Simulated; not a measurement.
# Be4Se4, B3LYP5: a self-consistent calculation at fixed positions

Program: an electronic-structure code (development build), plane waves with its own PAW datasets. The cell is a known structure type with other elements put in, at an estimated volume. It was generated, and needn't be a real material.

## Input

Lengths are in Å, energies in eV and positions fractional. Keys for the starting density, mixing and convergence are left out.

```yaml
crystal:
  lattice:
    - [-11.775156, 0.0, 0.0]
    - [0.0, -2.822221, 2.221704]
    - [0.0, 2.822221, 2.221704]
  atoms:
    - { symbol: Be, position: [0.83361, 0.9389, 0.0611] }
    - { symbol: Be, position: [0.16639, 0.0611, 0.9389] }
    - { symbol: Be, position: [0.66639, 0.4389, 0.5611] }
    - { symbol: Be, position: [0.33361, 0.5611, 0.4389] }
    - { symbol: Se, position: [0.94816, 0.1849, 0.4403] }
    - { symbol: Se, position: [0.05184, 0.4403, 0.1849] }
    - { symbol: Se, position: [0.55184, 0.6849, 0.9403] }
    - { symbol: Se, position: [0.44816, 0.9403, 0.6849] }
kpoints:
  mp_grid: { grid: [1, 4, 4], shift: [0, 0, 0] }
magnetization:
  spin_polarized: false
scf:
  occupations: { method: gaussian, width: 0.2973 }
hamiltonian:
  pseudopotentials: { kind: paw }
  xc: b3lyp5
total_charge: 1
basis:
  ecutwfc: 420
```

## Result

The hybrid ran on the mesh above. Its free energy and density were then corrected to a 2×5×5 mesh, by adding the change that a BLYP run showed between the two meshes.

- Free energy: -22267.8211 eV per cell, -2783.4776 eV per atom (its zero depends on the PAW datasets)
- Valence electrons: 71
- k-points at the start of the run: 7
- Spin: not polarised

Electrons near each atom are the smooth valence density's integral over a sphere (radii in Å: Be 1.31, Se 1.40). The spheres may overlap, only waves up to 11 Å⁻¹ are summed, and the values aren't ionic charges.

| Atom | Electrons |
|---|---|
| Be 1 | 1.62 |
| Be 2 | 1.62 |
| Be 3 | 1.62 |
| Be 4 | 1.62 |
| Se 5 | 15.92 |
| Se 6 | 15.92 |
| Se 7 | 15.92 |
| Se 8 | 15.92 |

Long-wave Fourier components of the smooth valence density, as its integral over the cell times exp(-iG·r), in electrons:

| h k l | d, Å | Re | Im |
|---|---|---|---|
| 2 0 0 | 5.888 | 42.6 | 0.00 |
| 1 0 1 | 3.347 | -10.6 | -28.4 |
| 1 0 -1 | 3.347 | -10.6 | 28.4 |
| 1 1 0 | 3.347 | -10.6 | -28.4 |
| 1 -1 0 | 3.347 | -10.6 | 28.4 |
| 2 0 1 | 3.003 | -6.67 | -17.7 |
| 2 0 -1 | 3.003 | 6.67 | -17.7 |
| 2 1 0 | 3.003 | 6.67 | 17.7 |
| 2 -1 0 | 3.003 | -6.67 | 17.7 |
| 4 0 0 | 2.944 | 10.4 | 0.00 |
| 0 1 -1 | 2.822 | -0.27 | 0.00 |
| 1 1 -1 | 2.744 | -14.2 | 0.00 |
| 1 -1 1 | 2.744 | 14.2 | 0.00 |
| 3 0 1 | 2.609 | -6.62 | -13.9 |

This state isn't known to be the ground state.
